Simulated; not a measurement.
# B2Co3Er, PBE +U: a self-consistent calculation at fixed positions

Program: an electronic-structure code (development build), plane waves with its own PAW datasets. The cell is a known structure type with other elements put in, at an estimated volume. It was generated, and needn't be a real material.

## Input

Lengths are in Å, energies in eV and positions fractional. Keys for the starting density, mixing and convergence are left out.

```yaml
crystal:
  lattice:
    - [5.224471, 0.0, 0.0]
    - [2.612235, -4.529517, 0.0]
    - [0.062725, 0.0, -2.994552]
  atoms:
    - { symbol: B, position: [0.333, 0.334, 0.0] }
    - { symbol: B, position: [0.667, 0.666, 0.0] }
    - { symbol: Co, position: [0.5, 0.5, 0.5] }
    - { symbol: Co, position: [0.0, 0.5, 0.5] }
    - { symbol: Co, position: [0.5, 0.0, 0.5] }
    - { symbol: Er, position: [0.0, 0.0, 0.0] }
kpoints:
  mp_grid: { grid: [4, 4, 6], shift: [0.0, 0.0, 0.0] }
magnetization:
  spin_polarized: false
scf:
  occupations: { method: fermi_dirac }
hamiltonian:
  pseudopotentials: { kind: paw }
  xc: pbe
  hubbard: { projectors: atomic, sites: [{ species: Co, l: d, u_eff: 5.17 }] }
basis:
  ecutwfc: 420
```

## Result

- Free energy: -27768.7345 eV per cell, -4628.1224 eV per atom (its zero depends on the PAW datasets)
- Energy extrapolated to zero smearing: -27768.4033 eV per cell
- Valence electrons: 79
- k-points at the start of the run: 34
- Spin: not polarised

Electrons near each atom are the smooth valence density's integral over a sphere (radii in Å: B 1.15, Co 1.39, Er 1.40). The spheres may overlap, only waves up to 11 Å⁻¹ are summed, and the values aren't ionic charges.

| Atom | Electrons |
|---|---|
| B 1 | 2.78 |
| B 2 | 2.78 |
| Co 3 | 17.17 |
| Co 4 | 17.17 |
| Co 5 | 17.15 |
| Er 6 | 20.04 |

Eigenvalues of the Hubbard occupation matrices (for one spin):

- Co 3 3d: 0.74 0.78 0.86 0.93 0.94
- Co 4 3d: 0.74 0.78 0.86 0.93 0.94
- Co 5 3d: 0.74 0.78 0.86 0.93 0.94

Long-wave Fourier components of the smooth valence density, as its integral over the cell times exp(-iG·r), in electrons:

| h k l | d, Å | Re | Im |
|---|---|---|---|
| 0 1 0 | 4.529 | 0.91 | 0.00 |
| 1 0 0 | 4.525 | 0.94 | 0.00 |
| 1 1 0 | 4.525 | 0.94 | 0.00 |
| 0 0 1 | 2.995 | -20.8 | 0.00 |
| 1 -1 0 | 2.614 | 3.38 | 0.00 |
| 1 2 0 | 2.614 | 3.38 | 0.00 |
| 2 1 0 | 2.612 | 3.37 | 0.00 |
| 1 0 1 | 2.518 | 23.3 | 0.00 |
| 1 1 1 | 2.518 | 23.3 | 0.00 |
| 0 1 1 | 2.498 | 23.2 | 0.00 |
| 0 1 -1 | 2.498 | 23.2 | 0.00 |
| 1 0 -1 | 2.477 | 23.1 | 0.00 |
| 1 1 -1 | 2.477 | 23.1 | 0.00 |
| 0 2 0 | 2.265 | 42.7 | 0.00 |

This state isn't known to be the ground state.
